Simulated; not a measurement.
# Nd4Ni2Au10, PBE: a self-consistent calculation at fixed positions

Program: an electronic-structure code (development build), plane waves with its own PAW datasets. The cell is a known structure type with other elements put in, then strained and with its atoms displaced. It was generated, and needn't be a real material.

## Input

Lengths are in Å, energies in eV and positions fractional. Keys for the starting density, mixing and convergence are left out.

```yaml
crystal:
  lattice:
    - [4.366608, 0.008967, 0.031392]
    - [2.166592, -8.037991, -0.076929]
    - [-0.064191, -0.101626, -9.17281]
  atoms:
    - { symbol: Nd, position: [0.826158, 0.385603, 0.766501] }
    - { symbol: Nd, position: [0.210018, 0.594748, 0.247143] }
    - { symbol: Nd, position: [0.987105, 0.009927, 0.979326] }
    - { symbol: Nd, position: [0.957718, 0.020028, 0.506082] }
    - { symbol: Ni, position: [0.45994, 0.106076, 0.74651] }
    - { symbol: Ni, position: [0.571154, 0.88505, 0.23901] }
    - { symbol: Au, position: [0.194611, 0.653891, 0.887237] }
    - { symbol: Au, position: [0.822583, 0.35747, 0.365091] }
    - { symbol: Au, position: [0.811467, 0.363924, 0.122323] }
    - { symbol: Au, position: [0.195558, 0.620517, 0.59836] }
    - { symbol: Au, position: [0.360536, 0.332477, 0.98358] }
    - { symbol: Au, position: [0.65386, 0.687826, 0.475348] }
    - { symbol: Au, position: [0.6435, 0.683503, 0.995264] }
    - { symbol: Au, position: [0.36337, 0.309954, 0.507475] }
    - { symbol: Au, position: [0.571885, 0.794996, 0.736913] }
    - { symbol: Au, position: [0.391599, 0.241204, 0.265947] }
kpoints:
  mp_grid: { grid: [4, 3, 2], shift: [0.5, 0.5, 0.5] }
magnetization:
  spin_polarized: false
scf:
  occupations: { method: fermi_dirac }
  lower_state_search: "off"
hamiltonian:
  pseudopotentials: { kind: paw }
  xc: pbe
basis:
  ecutwfc: 420
```

## Result

- Free energy: -172488.5818 eV per cell, -10780.5364 eV per atom (its zero depends on the PAW datasets)
- Energy extrapolated to zero smearing: -172487.2875 eV per cell
- Valence electrons: 282
- k-points at the start of the run: 12
- Spin: not polarised

Electrons near each atom are the smooth valence density's integral over a sphere (radii in Å: Nd 1.40, Ni 1.38, Au 1.40). The spheres may overlap, only waves up to 11 Å⁻¹ are summed, and the values aren't ionic charges.

| Atom | Electrons |
|---|---|
| Nd 1 | 11.55 |
| Nd 2 | 11.60 |
| Nd 3 | 11.45 |
| Nd 4 | 11.45 |
| Ni 5 | 17.48 |
| Ni 6 | 17.28 |
| Au 7 | 18.39 |
| Au 8 | 18.60 |
| Au 9 | 18.55 |
| Au 10 | 18.17 |
| Au 11 | 18.18 |
| Au 12 | 18.15 |
| Au 13 | 18.35 |
| Au 14 | 18.36 |
| Au 15 | 18.11 |
| Au 16 | 18.41 |

Long-wave Fourier components of the smooth valence density, as its integral over the cell times exp(-iG·r), in electrons:

| h k l | d, Å | Re | Im |
|---|---|---|---|
| 0 0 1 | 9.170 | -0.85 | -1.24 |
| 0 1 0 | 8.041 | -37.2 | -3.17 |
| 0 1 1 | 6.115 | -29.3 | 12.2 |
| 0 1 -1 | 5.979 | 25.5 | -5.89 |
| 0 0 2 | 4.585 | 4.18 | 8.90 |
| 1 0 0 | 4.218 | -43.9 | 2.78 |
| 1 1 0 | 4.210 | -25.0 | 3.71 |
| 0 1 2 | 4.022 | -22.3 | 2.51 |
| 0 2 0 | 4.021 | -46.2 | 5.54 |
| 0 1 -2 | 3.945 | -26.2 | 8.02 |
| 1 0 -1 | 3.861 | -16.2 | 3.66 |
| 1 1 -1 | 3.837 | 15.9 | -5.99 |
| 1 1 1 | 3.815 | -3.77 | -3.71 |
| 1 0 1 | 3.804 | 18.3 | -1.18 |

This state isn't known to be the ground state.
